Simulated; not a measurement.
# S8Tl4Au2As2, PBE: a self-consistent calculation at fixed positions

Program: an electronic-structure code (development build), plane waves with its own PAW datasets. The cell is a known structure type with other elements put in, then strained and with its atoms displaced. It was generated, and needn't be a real material.

## Input

Lengths are in Å, energies in eV and positions fractional. Keys for the starting density, mixing and convergence are left out.

```yaml
crystal:
  lattice:
    - [6.751116, 0.078108, 0.040396]
    - [0.080648, 6.62354, 0.031591]
    - [-0.586138, 0.036005, 9.112261]
  atoms:
    - { symbol: S, position: [0.859767, 0.45237, 0.277781] }
    - { symbol: S, position: [0.097823, 0.984939, 0.763425] }
    - { symbol: S, position: [0.125515, 0.476071, 0.771] }
    - { symbol: S, position: [0.887186, 0.97145, 0.24183] }
    - { symbol: Tl, position: [0.446363, 0.292193, 0.173939] }
    - { symbol: Tl, position: [0.566606, 0.795244, 0.854029] }
    - { symbol: S, position: [0.306351, 0.224843, 0.489326] }
    - { symbol: S, position: [0.727775, 0.771006, 0.469319] }
    - { symbol: Au, position: [0.011651, 0.519676, 0.999556] }
    - { symbol: Au, position: [0.024636, 0.970459, 0.99659] }
    - { symbol: As, position: [0.311278, 0.243847, 0.740556] }
    - { symbol: As, position: [0.681348, 0.779569, 0.236135] }
    - { symbol: Tl, position: [0.755536, 0.273674, 0.547212] }
    - { symbol: Tl, position: [0.185775, 0.783729, 0.455525] }
    - { symbol: S, position: [0.549345, 0.261767, 0.852019] }
    - { symbol: S, position: [0.424763, 0.768093, 0.1629] }
kpoints:
  mp_grid: { grid: [3, 3, 2], shift: [0.5, 0.5, 0.0] }
magnetization:
  spin_polarized: false
scf:
  occupations: { method: gaussian, width: 0.1563 }
  lower_state_search: "off"
hamiltonian:
  pseudopotentials: { kind: paw }
  xc: pbe
basis:
  ecutwfc: 420
```

## Result

- Free energy: -89000.3224 eV per cell, -5562.5202 eV per atom (its zero depends on the PAW datasets)
- Energy extrapolated to zero smearing: -89000.3224 eV per cell
- Valence electrons: 168
- k-points at the start of the run: 10
- Spin: not polarised

Electrons near each atom are the smooth valence density's integral over a sphere (radii in Å: S 1.32, Tl 1.40, Au 1.40, As 1.40). The spheres may overlap, only waves up to 11 Å⁻¹ are summed, and the values aren't ionic charges.

| Atom | Electrons |
|---|---|
| S 1 | 5.15 |
| S 2 | 5.47 |
| S 3 | 5.69 |
| S 4 | 5.75 |
| Tl 5 | 11.15 |
| Tl 6 | 11.13 |
| S 7 | 5.23 |
| S 8 | 5.41 |
| Au 9 | 17.77 |
| Au 10 | 17.92 |
| As 11 | 15.22 |
| As 12 | 15.51 |
| Tl 13 | 11.17 |
| Tl 14 | 11.17 |
| S 15 | 5.80 |
| S 16 | 5.88 |

Long-wave Fourier components of the smooth valence density, as its integral over the cell times exp(-iG·r), in electrons:

| h k l | d, Å | Re | Im |
|---|---|---|---|
| 0 0 1 | 9.115 | 21.7 | -2.13 |
| 1 0 0 | 6.738 | 10.3 | -2.18 |
| 0 1 0 | 6.622 | 5.50 | 3.95 |
| 1 0 -1 | 5.576 | -6.55 | -5.29 |
| 0 1 1 | 5.381 | 21.8 | 9.27 |
| 0 1 -1 | 5.334 | -22.9 | 6.98 |
| 1 0 1 | 5.273 | 36.9 | -1.39 |
| 1 1 0 | 4.781 | -15.3 | 7.64 |
| 1 -1 0 | 4.667 | 14.8 | -9.89 |
| 0 0 2 | 4.558 | 3.27 | 3.64 |
| 1 1 -1 | 4.296 | -12.2 | 6.15 |
| 1 -1 -1 | 4.236 | 8.18 | 6.47 |
| 1 1 1 | 4.175 | -10.6 | 0.24 |
| 1 -1 1 | 4.077 | 11.9 | 2.10 |

This state isn't known to be the ground state.
